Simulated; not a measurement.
# FeO6MnRe2, PBE +U: a self-consistent calculation at fixed positions

Program: an electronic-structure code (development build), plane waves with its own PAW datasets. The cell is a known structure type with other elements put in, at an estimated volume. It was generated, and needn't be a real material.

## Input

Lengths are in Å, energies in eV and positions fractional. Keys for the starting density, mixing and convergence are left out.

```yaml
crystal:
  lattice:
    - [0.0, 3.55393047, 3.55393047]
    - [3.55393047, 0.0, 3.55393047]
    - [3.55393047, 3.55393047, 0.0]
  atoms:
    - { symbol: Fe, position: [0.0, 0.0, 0.0], spin: 4.0 }
    - { symbol: O, position: [0.7357, 0.2643, 0.2643] }
    - { symbol: O, position: [0.2643, 0.7357, 0.2643] }
    - { symbol: O, position: [0.2643, 0.7357, 0.7357] }
    - { symbol: O, position: [0.7357, 0.2643, 0.7357] }
    - { symbol: O, position: [0.2643, 0.2643, 0.7357] }
    - { symbol: O, position: [0.7357, 0.7357, 0.2643] }
    - { symbol: Mn, position: [0.5, 0.5, 0.5], spin: 4.5 }
    - { symbol: Re, position: [0.25, 0.25, 0.25], spin: -2.0 }
    - { symbol: Re, position: [0.75, 0.75, 0.75], spin: -2.0 }
kpoints:
  mp_grid: { grid: [5, 5, 5], shift: [0.0, 0.0, 0.0] }
magnetization:
  spin_polarized: true
scf:
  occupations: { method: fermi_dirac }
hamiltonian:
  pseudopotentials: { kind: paw }
  xc: pbe
  hubbard:
    projectors: all-electron-ortho-atomic
    sites: [{ species: Fe, l: d, u_eff: 4.73 }]
basis:
  ecutwfc: 420
```

## Result

- Free energy: -33499.6861 eV per cell, -3349.9686 eV per atom (its zero depends on the PAW datasets)
- Energy extrapolated to zero smearing: -33499.5998 eV per cell
- Valence electrons: 97
- k-points at the start of the run: 63 (the crystal's symmetry wasn't imposed)
- Spin: collinear
- Total spin moment of the cell: about -4.3 μB

Electrons near each atom are the smooth valence density's integral over a sphere (radii in Å: Fe 1.40, O 0.95, Mn 1.40, Re 1.40). The spheres may overlap, only waves up to 11 Å⁻¹ are summed, and the values aren't ionic charges. The spin moments are the program's own, from other spheres that don't overlap.

| Atom | Electrons | Spin moment, μB |
|---|---|---|
| Fe 1 | 17.51 | 0.03 |
| O 2 | 5.85 | -0.03 |
| O 3 | 5.85 | -0.02 |
| O 4 | 5.85 | -0.03 |
| O 5 | 5.85 | -0.02 |
| O 6 | 5.85 | -0.02 |
| O 7 | 5.85 | -0.02 |
| Mn 8 | 19.79 | 1.54 |
| Re 9 | 13.07 | -2.38 |
| Re 10 | 13.07 | -2.38 |

Eigenvalues of the Hubbard occupation matrices (spin up; spin down):

- Fe 1 3d: 0.20 0.20 0.96 0.96 0.96; 0.20 0.20 0.95 0.95 0.95

Long-wave Fourier components of the smooth valence density, as its integral over the cell times exp(-iG·r), in electrons:

| h k l | d, Å | Re | Im |
|---|---|---|---|
| 0 1 0 | 4.104 | -1.60 | 0.00 |
| 1 0 0 | 4.104 | -1.60 | 0.00 |
| 0 0 1 | 4.104 | -1.60 | 0.00 |
| 1 1 1 | 4.104 | -1.60 | 0.00 |
| 0 1 1 | 3.554 | 14.6 | 0.00 |
| 1 0 1 | 3.554 | 14.6 | 0.00 |
| 1 1 0 | 3.554 | 14.6 | 0.00 |
| 1 -1 0 | 2.513 | 25.1 | 0.00 |
| 0 1 -1 | 2.513 | 25.1 | 0.00 |
| 1 0 -1 | 2.513 | 25.1 | 0.00 |
| 1 1 2 | 2.513 | 25.1 | 0.00 |
| 1 2 1 | 2.513 | 25.1 | 0.00 |
| 2 1 1 | 2.513 | 25.1 | 0.00 |
| 1 -1 1 | 2.143 | 1.59 | 0.00 |

This state isn't known to be the ground state.
